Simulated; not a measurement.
# Bi2I2, PBE: a self-consistent calculation at fixed positions

Program: an electronic-structure code (development build), plane waves with its own PAW datasets. The cell is a known structure type with other elements put in, at an estimated volume. It was generated, and needn't be a real material.

## Input

Lengths are in Å, energies in eV and positions fractional. Keys for the starting density, mixing and convergence are left out.

```yaml
crystal:
  lattice:
    - [4.665104, 0.0, 0.0]
    - [2.332552, -6.577166, 0.0]
    - [0.0, 0.0, -5.346238]
  atoms:
    - { symbol: Bi, position: [0.392, 0.216, 0.75] }
    - { symbol: Bi, position: [0.608, 0.784, 0.25] }
    - { symbol: I, position: [0.1333, 0.7334, 0.75] }
    - { symbol: I, position: [0.8667, 0.2666, 0.25] }
kpoints:
  mp_grid: { grid: [4, 3, 4], shift: [0.5, 0.0, 0.0] }
magnetization:
  spin_polarized: false
scf:
  occupations: { method: fermi_dirac }
  lower_state_search: "off"
hamiltonian:
  pseudopotentials: { kind: paw }
  xc: pbe
basis:
  ecutwfc: 420
```

## Result

- Free energy: -39817.9649 eV per cell, -9954.4912 eV per atom (its zero depends on the PAW datasets)
- Energy extrapolated to zero smearing: -39817.8914 eV per cell
- Valence electrons: 64
- k-points at the start of the run: 18
- Spin: not polarised

Electrons near each atom are the smooth valence density's integral over a sphere (radii in Å: Bi 1.40, I 1.40). The spheres may overlap, only waves up to 11 Å⁻¹ are summed, and the values aren't ionic charges.

| Atom | Electrons |
|---|---|
| Bi 1 | 12.58 |
| Bi 2 | 12.58 |
| I 3 | 14.97 |
| I 4 | 14.97 |

Long-wave Fourier components of the smooth valence density, as the integral over the cell of the density times exp(-iG·r), in electrons:

| h k l | d, Å | Re | Im |
|---|---|---|---|
| 0 1 0 | 6.577 | 2.31 | 0.00 |
| 1 0 0 | 4.397 | 0.75 | 0.00 |
| 1 1 0 | 4.397 | 0.75 | 0.00 |
| 0 1 1 | 4.149 | -5.03 | 0.00 |
| 0 1 -1 | 4.149 | 5.03 | 0.00 |
| 1 0 1 | 3.396 | 27.6 | 0.00 |
| 1 0 -1 | 3.396 | -27.6 | 0.00 |
| 1 1 1 | 3.396 | -27.6 | 0.00 |
| 1 1 -1 | 3.396 | 27.6 | 0.00 |
| 0 2 0 | 3.289 | -36.8 | 0.00 |
| 1 2 0 | 3.195 | -9.73 | 0.00 |
| 1 -1 0 | 3.195 | -9.73 | 0.00 |
| 0 2 1 | 2.801 | 9.90 | 0.00 |
| 0 2 -1 | 2.801 | -9.90 | 0.00 |

This state isn't known to be the ground state.
